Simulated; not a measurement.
# CaMgC2O5, a composed functional: a self-consistent calculation at fixed positions

Program: an electronic-structure code (development build), plane waves with its own PAW datasets. The cell is a crystal's, with a point defect. It was generated, and needn't be a real material.

## Input

Lengths are in Å, energies in eV and positions fractional. Keys for the starting density, mixing and convergence are left out.

```yaml
crystal:
  lattice:
    - [2.363436, 4.097921, -0.001774]
    - [-2.365966, 4.099382, -0.005652]
    - [0.005173, -2.737218, 5.283472]
  atoms:
    - { symbol: Ca, position: [0.004608, 0.993834, 0.990287] }
    - { symbol: Mg, position: [0.514784, 0.496749, 0.505824] }
    - { symbol: C, position: [0.226983, 0.261005, 0.734024] }
    - { symbol: C, position: [0.760567, 0.744925, 0.258208] }
    - { symbol: O, position: [0.284251, 0.487781, 0.729771] }
    - { symbol: O, position: [0.953072, 0.277978, 0.725011] }
    - { symbol: O, position: [0.484866, 0.052655, 0.261058] }
    - { symbol: O, position: [0.717323, 0.513212, 0.278719] }
    - { symbol: O, position: [0.047032, 0.714378, 0.271831] }
kpoints:
  mp_grid: { grid: [5, 5, 4], shift: [0.0, 0.0, 0.0] }
magnetization:
  spin_polarized: false
scf:
  occupations: { method: fermi_dirac }
  lower_state_search: "off"
hamiltonian:
  pseudopotentials: { kind: paw }
  xc:
    exchange: { pbe: { weight: 1.0, kappa: 0.816, mu: 0.1483 } }
    correlation: pbesol
basis:
  ecutwfc: 420
```

## Result

- Free energy: -7031.5990 eV per cell, -781.2888 eV per atom (its zero depends on the PAW datasets)
- Energy extrapolated to zero smearing: -7031.5990 eV per cell
- Valence electrons: 58
- k-points at the start of the run: 51
- Spin: not polarised

Electrons near each atom are the smooth valence density's integral over a sphere (radii in Å: Ca 1.40, Mg 1.40, C 1.06, O 0.95). The spheres may overlap, only waves up to 11 Å⁻¹ are summed, and the values aren't ionic charges.

| Atom | Electrons |
|---|---|
| Ca 1 | 8.53 |
| Mg 2 | 9.68 |
| C 3 | 5.48 |
| C 4 | 5.81 |
| O 5 | 6.04 |
| O 6 | 6.05 |
| O 7 | 5.86 |
| O 8 | 6.02 |
| O 9 | 6.01 |

Long-wave Fourier components of the smooth valence density, as its integral over the cell times exp(-iG·r), in electrons:

| h k l | d, Å | Re | Im |
|---|---|---|---|
| 0 0 1 | 5.281 | -4.90 | -4.58 |
| 1 1 -1 | 3.970 | -2.22 | -4.82 |
| 1 0 0 | 3.966 | 1.86 | -0.15 |
| 0 1 0 | 3.965 | -8.44 | -1.77 |
| 0 1 -1 | 3.643 | 1.95 | 4.97 |
| 1 1 0 | 3.638 | 6.48 | 0.54 |
| 1 0 -1 | 3.637 | 2.14 | -6.04 |
| 1 1 -2 | 2.851 | 18.5 | -1.23 |
| 1 0 1 | 2.848 | 20.8 | 3.36 |
| 0 1 1 | 2.845 | 25.1 | -3.12 |
| 0 0 2 | 2.640 | -11.7 | 0.79 |
| 0 1 -2 | 2.509 | 6.26 | 0.19 |
| 1 0 -2 | 2.506 | -1.71 | 0.78 |
| 1 1 1 | 2.505 | -0.35 | 5.15 |

This state isn't known to be the ground state.
